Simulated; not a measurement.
# Au2Br6Cs2, r2SCAN: a self-consistent calculation at fixed positions

Program: an electronic-structure code (development build), plane waves with its own PAW datasets. The cell is a known structure type with other elements put in, then strained and with its atoms displaced. It was generated, and needn't be a real material.

## Input

Lengths are in Å, energies in eV and positions fractional. Keys for the starting density, mixing and convergence are left out.

```yaml
crystal:
  lattice:
    - [-0.049695, 7.945367, -0.116465]
    - [7.612665, -0.049695, 0.111427]
    - [3.700161, 4.032837, -5.748271]
  atoms:
    - { symbol: Au, position: [0.010518, 0.974821, 0.986762] }
    - { symbol: Au, position: [0.470062, 0.480686, 0.018972] }
    - { symbol: Br, position: [0.229764, 0.235764, 0.011399] }
    - { symbol: Br, position: [0.208562, 0.752103, 0.018072] }
    - { symbol: Br, position: [0.797925, 0.777852, 0.964984] }
    - { symbol: Br, position: [0.821714, 0.257813, 0.013449] }
    - { symbol: Br, position: [0.673934, 0.706382, 0.626411] }
    - { symbol: Br, position: [0.267434, 0.293154, 0.403613] }
    - { symbol: Cs, position: [0.738603, 0.280722, 0.479788] }
    - { symbol: Cs, position: [0.280738, 0.791099, 0.483234] }
kpoints:
  mp_grid: { grid: [3, 3, 3], shift: [0.0, 0.5, 0.5] }
magnetization:
  spin_polarized: false
scf:
  occupations: { method: fermi_dirac }
  lower_state_search: "off"
hamiltonian:
  pseudopotentials: { kind: paw }
  xc: r2scan
basis:
  ecutwfc: 500
```

## Result

- Free energy: -54464.8544 eV per cell, -5446.4854 eV per atom (its zero depends on the PAW datasets)
- Energy extrapolated to zero smearing: -54464.8469 eV per cell
- Valence electrons: 98
- k-points at the start of the run: 14
- Spin: not polarised

Electrons near each atom are the smooth valence density's integral over a sphere (radii in Å: Au 1.40, Br 1.40, Cs 1.40). The spheres may overlap, only waves up to 11 Å⁻¹ are summed, and the values aren't ionic charges.

| Atom | Electrons |
|---|---|
| Au 1 | 17.89 |
| Au 2 | 18.16 |
| Br 3 | 6.05 |
| Br 4 | 6.20 |
| Br 5 | 6.17 |
| Br 6 | 6.05 |
| Br 7 | 6.29 |
| Br 8 | 6.38 |
| Cs 9 | 6.67 |
| Cs 10 | 6.67 |

Long-wave Fourier components of the smooth valence density, as its integral over the cell times exp(-iG·r), in electrons:

| h k l | d, Å | Re | Im |
|---|---|---|---|
| 1 0 1 | 6.623 | 1.99 | -1.95 |
| 1 0 0 | 6.445 | 1.65 | -5.32 |
| 0 1 0 | 6.428 | -1.51 | 0.40 |
| 0 1 1 | 6.262 | -6.07 | 4.39 |
| 0 0 1 | 5.742 | 33.5 | -1.54 |
| 1 -1 0 | 5.528 | 31.0 | -2.39 |
| 1 1 1 | 5.462 | 29.8 | 7.23 |
| 1 -1 1 | 4.067 | 31.2 | 0.83 |
| 2 0 1 | 3.971 | 30.4 | 7.82 |
| 1 1 0 | 3.958 | 29.0 | 1.78 |
| 1 1 2 | 3.957 | 30.0 | 1.46 |
| 1 -1 -1 | 3.903 | 30.2 | -4.16 |
| 0 2 1 | 3.805 | 26.5 | 4.90 |
| 1 0 2 | 3.489 | 7.00 | 1.06 |

This state isn't known to be the ground state.
